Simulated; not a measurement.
# Pb2Bi2Au2O4, r2SCANh: a self-consistent calculation at fixed positions

Program: an electronic-structure code (development build), plane waves with its own PAW datasets. The cell is a known structure type with other elements put in, then strained and with its atoms displaced. It was generated, and needn't be a real material.

## Input

Lengths are in Å, energies in eV and positions fractional. Keys for the starting density, mixing and convergence are left out.

```yaml
crystal:
  lattice:
    - [-5.475105, -0.084846, 0.007681]
    - [-0.084062, -5.591063, -0.053854]
    - [2.729073, 0.102435, 6.168542]
  atoms:
    - { symbol: Pb, position: [0.417024, 0.724975, 0.756202] }
    - { symbol: Pb, position: [0.573897, 0.262825, 0.209863] }
    - { symbol: Bi, position: [0.039776, 0.735071, 0.176436] }
    - { symbol: Bi, position: [0.890439, 0.253102, 0.798663] }
    - { symbol: Au, position: [0.809019, 0.725138, 0.50044] }
    - { symbol: Au, position: [0.289844, 0.21177, 0.479931] }
    - { symbol: O, position: [0.759901, 0.99147, 0.993987] }
    - { symbol: O, position: [0.230142, 0.520788, 0.014212] }
    - { symbol: O, position: [0.265389, 0.932858, 0.999802] }
    - { symbol: O, position: [0.726698, 0.503283, 0.980526] }
kpoints:
  mp_grid: { grid: [2, 2, 2], shift: [0, 0, 0] }
magnetization:
  spin_polarized: false
scf:
  occupations: { method: fermi_dirac }
hamiltonian:
  pseudopotentials: { kind: paw }
  xc: r2scanh
basis:
  ecutwfc: 500
```

## Result

The hybrid ran on the mesh above. Its free energy and density were then corrected to a 4×3×3 mesh, by adding the change that an r2SCAN run showed between the two meshes.

- Free energy: -77253.3827 eV per cell, -7725.3383 eV per atom (its zero depends on the PAW datasets)
- Valence electrons: 120
- k-points at the start of the run: 8
- Spin: not polarised

Electrons near each atom are the smooth valence density's integral over a sphere (radii in Å: Pb 1.40, Bi 1.40, Au 1.40, O 0.95). The spheres may overlap, only waves up to 11 Å⁻¹ are summed, and the values aren't ionic charges.

| Atom | Electrons |
|---|---|
| Pb 1 | 11.97 |
| Pb 2 | 11.89 |
| Bi 3 | 12.91 |
| Bi 4 | 12.59 |
| Au 5 | 17.85 |
| Au 6 | 17.84 |
| O 7 | 5.70 |
| O 8 | 5.68 |
| O 9 | 5.58 |
| O 10 | 5.78 |

Long-wave Fourier components of the smooth valence density, as its integral over the cell times exp(-iG·r), in electrons:

| h k l | d, Å | Re | Im |
|---|---|---|---|
| 0 0 1 | 6.171 | 1.60 | -0.61 |
| 0 1 0 | 5.588 | -3.05 | 3.66 |
| 1 0 0 | 5.009 | 2.38 | 3.17 |
| 1 0 -1 | 4.997 | 5.35 | 3.38 |
| 0 1 -1 | 4.183 | -0.30 | 2.76 |
| 0 1 1 | 4.103 | -3.98 | 1.75 |
| 1 1 -1 | 3.793 | 2.40 | -6.49 |
| 1 1 0 | 3.768 | -7.25 | 6.10 |
| 1 -1 0 | 3.693 | 5.64 | -14.6 |
| 1 -1 -1 | 3.661 | 0.66 | 14.5 |
| 1 0 1 | 3.294 | -0.30 | 0.93 |
| 1 0 -2 | 3.284 | 6.16 | -1.69 |
| 0 0 2 | 3.086 | 16.1 | -1.37 |
| 1 1 -2 | 2.874 | -46.3 | 5.72 |

This state isn't known to be the ground state.
